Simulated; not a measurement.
# PdPrSn, PBE: a self-consistent calculation at fixed positions

Program: an electronic-structure code (development build), plane waves with its own PAW datasets. The cell is a known structure type with other elements put in, at an estimated volume. It was generated, and needn't be a real material.

## Input

Lengths are in Å, energies in eV and positions fractional. Keys for the starting density, mixing and convergence are left out.

```yaml
crystal:
  lattice:
    - [0.0, 3.310598, 3.310598]
    - [3.310598, 0.0, 3.310598]
    - [3.310598, 3.310598, 0.0]
  atoms:
    - { symbol: Pd, position: [0.25, 0.25, 0.25] }
    - { symbol: Pr, position: [0.5, 0.5, 0.5] }
    - { symbol: Sn, position: [0.0, 0.0, 0.0] }
kpoints:
  mp_grid: { grid: [5, 5, 5], shift: [0.0, 0.0, 0.0] }
magnetization:
  spin_polarized: false
scf:
  occupations: { method: fermi_dirac }
  lower_state_search: "off"
hamiltonian:
  pseudopotentials: { kind: paw }
  xc: pbe
basis:
  ecutwfc: 420
```

## Result

- Free energy: -19933.4795 eV per cell, -6644.4932 eV per atom (its zero depends on the PAW datasets)
- Energy extrapolated to zero smearing: -19933.2847 eV per cell
- Valence electrons: 45
- k-points at the start of the run: 10
- Spin: not polarised

Electrons near each atom are the smooth valence density's integral over a sphere (radii in Å: Pd 1.40, Pr 1.40, Sn 1.40). The spheres may overlap, only waves up to 11 Å⁻¹ are summed, and the values aren't ionic charges.

| Atom | Electrons |
|---|---|
| Pd 1 | 17.45 |
| Pr 2 | 10.50 |
| Sn 3 | 12.36 |

Long-wave Fourier components of the smooth valence density, as the integral over the cell of the density times exp(-iG·r), in electrons:

| h k l | d, Å | Re | Im |
|---|---|---|---|
| 0 0 1 | 3.823 | 2.34 | -13.7 |
| 0 1 0 | 3.823 | 2.34 | -13.7 |
| 1 0 0 | 3.823 | 2.34 | -13.7 |
| 1 1 1 | 3.823 | 2.34 | 13.7 |
| 0 1 1 | 3.311 | 2.66 | 0.00 |
| 1 0 1 | 3.311 | 2.66 | 0.00 |
| 1 1 0 | 3.311 | 2.66 | 0.00 |
| 1 2 1 | 2.341 | 19.0 | 0.00 |
| 2 1 1 | 2.341 | 19.0 | 0.00 |
| 0 1 -1 | 2.341 | 19.0 | 0.00 |
| 1 0 -1 | 2.341 | 19.0 | 0.00 |
| 1 1 2 | 2.341 | 19.0 | 0.00 |
| 1 -1 0 | 2.341 | 19.0 | 0.00 |
| 0 1 2 | 1.996 | 2.80 | 7.26 |

This state isn't known to be the ground state. Spin polarisation was switched off, and a magnetic state may lie much lower.
